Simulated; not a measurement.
# Mg4Tb4Sn4, a composed functional: a self-consistent calculation at fixed positions

Program: an electronic-structure code (development build), plane waves with its own PAW datasets. The cell is a slab in vacuum. It was generated, and needn't be a real material.

## Input

Lengths are in Å, energies in eV and positions fractional. Keys for the starting density, mixing and convergence are left out.

```yaml
crystal:
  lattice:
    - [4.6855, 0.0, 0.0]
    - [0.008806, 7.900048, 0.0]
    - [0.0, 0.0, 18.489935]
  atoms:
    - { symbol: Mg, position: [0.755615, 0.687037, 0.038408] }
    - { symbol: Mg, position: [0.274163, 0.854344, 0.270741] }
    - { symbol: Mg, position: [0.746898, 0.154634, 0.230265] }
    - { symbol: Mg, position: [0.223945, 0.334414, 0.443418] }
    - { symbol: Tb, position: [0.764945, 0.545027, 0.321855] }
    - { symbol: Tb, position: [0.288278, 0.986232, 0.095111] }
    - { symbol: Tb, position: [0.664375, 0.002894, 0.421941] }
    - { symbol: Tb, position: [0.275633, 0.480391, 0.135472] }
    - { symbol: Sn, position: [0.797846, 0.282578, 0.045053] }
    - { symbol: Sn, position: [0.264318, 0.224832, 0.300596] }
    - { symbol: Sn, position: [0.733367, 0.74492, 0.183746] }
    - { symbol: Sn, position: [0.165272, 0.744005, 0.444014] }
kpoints:
  mp_grid: { grid: [4, 3, 1], shift: [0.5, 0.5, 0.0] }
magnetization:
  spin_polarized: false
scf:
  occupations: { method: fermi_dirac, width: 0.0702 }
  lower_state_search: "off"
hamiltonian:
  pseudopotentials: { kind: paw }
  xc:
    exchange: { pbe: { weight: 1.0, kappa: 1.181, mu: 0.2305 } }
    correlation: lda
basis:
  ecutwfc: 420
```

## Result

- Free energy: -72286.0709 eV per cell, -6023.8392 eV per atom (its zero depends on the PAW datasets)
- Energy extrapolated to zero smearing: -72285.7075 eV per cell
- Valence electrons: 172
- k-points at the start of the run: 6
- Spin: not polarised

Electrons near each atom are the smooth valence density's integral over a sphere (radii in Å: Mg 1.40, Tb 1.40, Sn 1.40). The spheres may overlap, only waves up to 11 Å⁻¹ are summed, and the values aren't ionic charges.

| Atom | Electrons |
|---|---|
| Mg 1 | 8.86 |
| Mg 2 | 8.89 |
| Mg 3 | 8.92 |
| Mg 4 | 8.82 |
| Tb 5 | 16.82 |
| Tb 6 | 16.79 |
| Tb 7 | 16.81 |
| Tb 8 | 16.82 |
| Sn 9 | 12.22 |
| Sn 10 | 12.45 |
| Sn 11 | 12.49 |
| Sn 12 | 12.25 |

Long-wave Fourier components of the smooth valence density, as the integral over the cell of the density times exp(-iG·r), in electrons:

| h k l | d, Å | Re | Im |
|---|---|---|---|
| 0 0 1 | 18.490 | 4.97 | -110 |
| 0 0 2 | 9.245 | 1.91 | -3.97 |
| 0 1 0 | 7.900 | 1.81 | 4.61 |
| 0 1 1 | 7.265 | -3.99 | -2.07 |
| 0 1 -1 | 7.265 | -9.95 | -4.06 |
| 0 0 3 | 6.163 | 0.09 | -43.9 |
| 0 1 2 | 6.006 | 9.63 | 3.80 |
| 0 1 -2 | 6.006 | 3.46 | -3.21 |
| 0 1 3 | 4.859 | -3.59 | -19.2 |
| 0 1 -3 | 4.859 | -8.76 | -5.96 |
| 1 0 0 | 4.686 | -5.34 | -0.49 |
| 0 0 4 | 4.622 | -5.62 | -4.50 |
| 1 0 1 | 4.542 | -2.82 | 11.3 |
| 1 0 -1 | 4.542 | -0.22 | -1.02 |

This state isn't known to be the ground state. Spin polarisation was switched off, and a magnetic state may lie much lower.
